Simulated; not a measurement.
# CuO4Gd2FeAlF5, a composed functional: a self-consistent calculation at fixed positions

Program: an electronic-structure code (development build), plane waves with its own PAW datasets. The cell is a stack of two films. It was generated, and needn't be a real material.

## Input

Lengths are in Å, energies in eV and positions fractional. Keys for the starting density, mixing and convergence are left out.

```yaml
crystal:
  lattice:
    - [5.674064, -0.060751, -0.132913]
    - [1.192847, -3.596041, -0.019863]
    - [-0.201746, -0.018178, 8.892867]
  atoms:
    - { symbol: Cu, position: [0.361178, 0.625876, 0.066382] }
    - { symbol: O, position: [0.460034, 0.610657, 0.315535] }
    - { symbol: O, position: [0.357593, 0.161795, 0.055591] }
    - { symbol: O, position: [0.014941, 0.839096, 0.428504] }
    - { symbol: O, position: [0.918123, 0.374091, 0.19112] }
    - { symbol: Gd, position: [0.749462, 0.952812, 0.22896] }
    - { symbol: Gd, position: [0.183224, 0.246356, 0.385377] }
    - { symbol: Fe, position: [0.705888, 0.429101, 0.929329] }
    - { symbol: Al, position: [0.148246, 0.689271, 0.68605] }
    - { symbol: F, position: [0.409815, 0.604267, 0.795167] }
    - { symbol: F, position: [0.827671, 0.879602, 0.580345] }
    - { symbol: F, position: [0.114785, 0.236386, 0.701765] }
    - { symbol: F, position: [0.351899, 0.612569, 0.564648] }
    - { symbol: F, position: [0.893171, 0.853173, 0.82389] }
kpoints:
  mp_grid: { grid: [4, 5, 2], shift: [0.5, 0.5, 0.5] }
magnetization:
  spin_polarized: false
scf:
  occupations: { method: fermi_dirac, width: 0.061 }
  lower_state_search: "off"
hamiltonian:
  pseudopotentials: { kind: paw }
  xc: { exchange: { pbe: 0.14, rpw86: 0.86 }, correlation: pbe }
basis:
  ecutwfc: 420
```

## Result

- Free energy: -36821.1466 eV per cell, -2630.0819 eV per atom (its zero depends on the PAW datasets)
- Energy extrapolated to zero smearing: -36820.9538 eV per cell
- Valence electrons: 133
- k-points at the start of the run: 20
- Spin: not polarised

Electrons near each atom are the smooth valence density's integral over a sphere (radii in Å: Cu 1.40, O 0.95, Gd 1.40, Fe 1.40, Al 1.40, F 0.96). The spheres may overlap, only waves up to 11 Å⁻¹ are summed, and the values aren't ionic charges.

| Atom | Electrons |
|---|---|
| Cu 1 | 19.01 |
| O 2 | 5.55 |
| O 3 | 5.61 |
| O 4 | 5.74 |
| O 5 | 5.73 |
| Gd 6 | 16.08 |
| Gd 7 | 16.06 |
| Fe 8 | 15.19 |
| Al 9 | 5.44 |
| F 10 | 6.82 |
| F 11 | 6.69 |
| F 12 | 6.79 |
| F 13 | 6.88 |
| F 14 | 6.71 |

Long-wave Fourier components of the smooth valence density, as its integral over the cell times exp(-iG·r), in electrons:

| h k l | d, Å | Re | Im |
|---|---|---|---|
| 0 0 1 | 8.886 | 9.91 | -16.2 |
| 1 0 0 | 5.362 | -3.07 | -6.34 |
| 1 0 -1 | 4.686 | -20.0 | 8.85 |
| 1 0 1 | 4.502 | -23.3 | 14.2 |
| 0 0 2 | 4.443 | 0.52 | 3.03 |
| 0 1 0 | 3.583 | -13.7 | 7.84 |
| 1 1 0 | 3.561 | 17.4 | 4.04 |
| 1 0 -2 | 3.500 | -4.56 | -21.4 |
| 1 0 2 | 3.348 | -17.1 | -6.17 |
| 1 1 -1 | 3.335 | 13.9 | -16.8 |
| 0 1 1 | 3.329 | -20.8 | -5.59 |
| 0 1 -1 | 3.317 | -13.7 | 9.20 |
| 1 1 1 | 3.277 | 20.9 | 0.76 |
| 0 0 3 | 2.962 | 3.66 | -3.83 |

This state isn't known to be the ground state.
